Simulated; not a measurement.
# Co2, PBE: a self-consistent calculation at fixed positions

Program: an electronic-structure code (development build), plane waves with its own PAW datasets. The cell is a known structure type with other elements put in, at an estimated volume. It was generated, and needn't be a real material.

## Input

Lengths are in Å, energies in eV and positions fractional. Keys for the starting density, mixing and convergence are left out.

```yaml
crystal:
  lattice:
    - [2.85882415, 0.0, 0.0]
    - [0.0, 2.85882415, 0.0]
    - [0.0, 0.0, 2.85882415]
  atoms:
    - { symbol: Co, position: [0.0, 0.0, 0.0], spin: 2.79, spin_axis: [0.0, 0.0, 1.0] }
    - { symbol: Co, position: [0.5, 0.5, 0.5], spin: 2.79, spin_axis: [1.0, 0.0, 0.0] }
kpoints:
  mp_grid: { grid: [6, 6, 6], shift: [0.0, 0.0, 0.0] }
magnetization:
  noncollinear: true
  spin_orbit: false
scf:
  occupations: { method: fermi_dirac, width: 0.0388 }
hamiltonian:
  pseudopotentials: { kind: paw }
  xc: pbe
basis:
  ecutwfc: 420
```

## Result

The moments were held by a constraint that the input above leaves out: spin_locking {"lock_directions": true}.

- Free energy: -10251.6006 eV per cell, -5125.8003 eV per atom (its zero depends on the PAW datasets)
- Energy extrapolated to zero smearing: -10251.5877 eV per cell
- Valence electrons: 34
- k-points at the start of the run: 20
- Spin: spinor wavefunctions
- Total spin moment of the cell: about (1.4, 0.0, 1.4) μB

Electrons near each atom are the smooth valence density's integral over a sphere (radii in Å: Co 1.39). The spheres may overlap, only waves up to 11 Å⁻¹ are summed, and the values aren't ionic charges. The spin moments are the program's own, under a smooth weight round each atom that overlaps its neighbours', so an atom can show some of a neighbour's spin and they needn't add up to the total.

| Atom | Electrons | Spin moment (x, y, z), μB |
|---|---|---|
| Co 1 | 16.70 | 0.02, 0.00, 1.44 |
| Co 2 | 16.70 | 1.44, 0.00, 0.02 |

Long-wave Fourier components of the smooth valence density, as its integral over the cell times exp(-iG·r), in electrons:

| h k l | d, Å | Re | Im |
|---|---|---|---|
| 0 1 1 | 2.022 | 19.2 | 0.00 |
| 0 1 -1 | 2.022 | 19.2 | 0.00 |
| 1 0 1 | 2.022 | 19.2 | 0.00 |
| 1 0 -1 | 2.022 | 19.2 | 0.00 |
| 1 1 0 | 2.022 | 19.2 | 0.00 |
| 1 -1 0 | 2.022 | 19.2 | 0.00 |
| 0 0 2 | 1.429 | 13.3 | 0.00 |
| 0 2 0 | 1.429 | 13.3 | 0.00 |
| 2 0 0 | 1.429 | 13.3 | 0.00 |
| 1 1 2 | 1.167 | 9.67 | 0.00 |
| 1 1 -2 | 1.167 | 9.67 | 0.00 |
| 1 2 1 | 1.167 | 9.67 | 0.00 |
| 1 2 -1 | 1.167 | 9.67 | 0.00 |
| 1 -2 1 | 1.167 | 9.67 | 0.00 |
